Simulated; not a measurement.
# Cr2O6Cs2, LDA +U: a self-consistent calculation at fixed positions

Program: an electronic-structure code (development build), plane waves with its own PAW datasets. The cell is a known structure type with other elements put in, at an estimated volume. It was generated, and needn't be a real material.

## Input

Lengths are in Å, energies in eV and positions fractional. Keys for the starting density, mixing and convergence are left out.

```yaml
crystal:
  lattice:
    - [8.42513977, 0.0, 0.0]
    - [0.0, 4.21256988, 0.0]
    - [0.0, 0.0, 4.21256988]
  atoms:
    - { symbol: Cr, position: [0.25, 0.5, 0.5] }
    - { symbol: Cr, position: [0.75, 0.5, 0.5] }
    - { symbol: O, position: [0.25, 0.5, 0.0] }
    - { symbol: O, position: [0.75, 0.5, 0.0] }
    - { symbol: O, position: [0.0, 0.5, 0.5] }
    - { symbol: O, position: [0.5, 0.5, 0.5] }
    - { symbol: O, position: [0.25, 0.0, 0.5] }
    - { symbol: O, position: [0.75, 0.0, 0.5] }
    - { symbol: Cs, position: [0.0, 0.0, 0.0] }
    - { symbol: Cs, position: [0.5, 0.0, 0.0] }
kpoints:
  mp_grid: { grid: [2, 4, 4], shift: [0.5, 0.0, 0.0] }
magnetization:
  spin_polarized: true
  magnetic_field: -30.63
scf:
  occupations: { method: fermi_dirac, width: 0.019 }
hamiltonian:
  pseudopotentials: { kind: paw }
  xc: lda
  hubbard: { projectors: atomic, sites: [{ species: Cr, l: d, u_eff: 2.67 }] }
basis:
  ecutwfc: 420
```

## Result

- Free energy: -20977.9622 eV per cell, -2097.7962 eV per atom (its zero depends on the PAW datasets)
- Energy extrapolated to zero smearing: -20977.9541 eV per cell
- Valence electrons: 82
- k-points at the start of the run: 6
- Spin: collinear
- Total spin moment of the cell: about -2.0 μB

Electrons near each atom are the smooth valence density's integral over a sphere (radii in Å: Cr 1.40, O 0.95, Cs 1.40). The spheres may overlap, only waves up to 11 Å⁻¹ are summed, and the values aren't ionic charges. The spin moments are the program's own, from other spheres that don't overlap.

| Atom | Electrons | Spin moment, μB |
|---|---|---|
| Cr 1 | 13.22 | -2.31 |
| Cr 2 | 13.22 | -2.31 |
| O 3 | 5.44 | 0.50 |
| O 4 | 5.44 | 0.50 |
| O 5 | 5.44 | 0.51 |
| O 6 | 5.44 | 0.51 |
| O 7 | 5.44 | 0.50 |
| O 8 | 5.44 | 0.50 |
| Cs 9 | 6.72 | 0.09 |
| Cs 10 | 6.72 | 0.09 |

Long-wave Fourier components of the smooth valence density, as its integral over the cell times exp(-iG·r), in electrons:

| h k l | d, Å | Re | Im |
|---|---|---|---|
| 2 0 0 | 4.213 | -22.1 | 0.00 |
| 0 0 1 | 4.213 | -22.1 | 0.00 |
| 0 1 0 | 4.213 | -22.1 | 0.00 |
| 2 0 1 | 2.979 | 15.3 | 0.00 |
| 2 0 -1 | 2.979 | 15.3 | 0.00 |
| 2 1 0 | 2.979 | 15.3 | 0.00 |
| 2 -1 0 | 2.979 | 15.3 | 0.00 |
| 0 1 1 | 2.979 | 15.3 | 0.00 |
| 0 1 -1 | 2.979 | 15.3 | 0.00 |
| 2 1 1 | 2.432 | 9.83 | 0.00 |
| 2 1 -1 | 2.432 | 9.83 | 0.00 |
| 2 -1 1 | 2.432 | 9.83 | 0.00 |
| 2 -1 -1 | 2.432 | 9.83 | 0.00 |
| 4 0 0 | 2.106 | 34.4 | 0.00 |

This state isn't known to be the ground state.
